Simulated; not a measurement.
# AgMg2La, a composed functional: a self-consistent calculation at fixed positions

Program: an electronic-structure code (development build), plane waves with its own PAW datasets. The cell is a known structure type with other elements put in, then strained and with its atoms displaced. It was generated, and needn't be a real material.

## Input

Lengths are in Å, energies in eV and positions fractional. Keys for the starting density, mixing and convergence are left out.

```yaml
crystal:
  lattice:
    - [0.106141, 3.664673, 3.649521]
    - [3.651371, 0.140891, 3.614771]
    - [3.733234, 3.711785, 0.059028]
  atoms:
    - { symbol: Ag, position: [0.010105, 0.984602, 0.997696] }
    - { symbol: Mg, position: [0.252205, 0.267034, 0.23668] }
    - { symbol: Mg, position: [0.75732, 0.753407, 0.743889] }
    - { symbol: La, position: [0.48677, 0.508076, 0.495278] }
kpoints:
  mp_grid: { grid: [4, 5, 4], shift: [0.5, 0.0, 0.5] }
magnetization:
  spin_polarized: false
scf:
  occupations: { method: gaussian, width: 0.1292 }
  lower_state_search: "off"
hamiltonian:
  pseudopotentials: { kind: paw }
  xc: { exchange: { slater: 0.5, rpw86: 0.5 }, correlation: lda }
basis:
  ecutwfc: 420
```

## Result

- Free energy: -17645.7853 eV per cell, -4411.4463 eV per atom (its zero depends on the PAW datasets)
- Energy extrapolated to zero smearing: -17645.7725 eV per cell
- Valence electrons: 50
- k-points at the start of the run: 40
- Spin: not polarised

Electrons near each atom are the smooth valence density's integral over a sphere (radii in Å: Ag 1.40, Mg 1.40, La 1.40). The spheres may overlap, only waves up to 11 Å⁻¹ are summed, and the values aren't ionic charges.

| Atom | Electrons |
|---|---|
| Ag 1 | 18.04 |
| Mg 2 | 8.99 |
| Mg 3 | 8.99 |
| La 4 | 8.33 |

Long-wave Fourier components of the smooth valence density, as its integral over the cell times exp(-iG·r), in electrons:

| h k l | d, Å | Re | Im |
|---|---|---|---|
| 1 1 1 | 4.297 | 9.09 | 0.34 |
| 0 0 1 | 4.204 | 9.43 | 0.06 |
| 1 0 0 | 4.133 | 9.33 | -1.49 |
| 0 1 0 | 4.080 | 8.34 | 1.82 |
| 0 1 1 | 3.635 | 4.08 | 1.53 |
| 1 0 1 | 3.613 | 4.08 | -0.59 |
| 1 1 0 | 3.602 | 4.16 | 2.09 |
| 1 1 2 | 2.632 | 27.7 | 1.36 |
| 2 1 1 | 2.584 | 27.2 | -0.58 |
| 1 2 1 | 2.566 | 26.9 | 0.35 |
| 1 0 -1 | 2.551 | 26.9 | -1.90 |
| 0 1 -1 | 2.519 | 26.5 | -0.95 |
| 1 -1 0 | 2.499 | 26.3 | -0.91 |
| 1 2 2 | 2.230 | 7.00 | 1.44 |

This state isn't known to be the ground state.
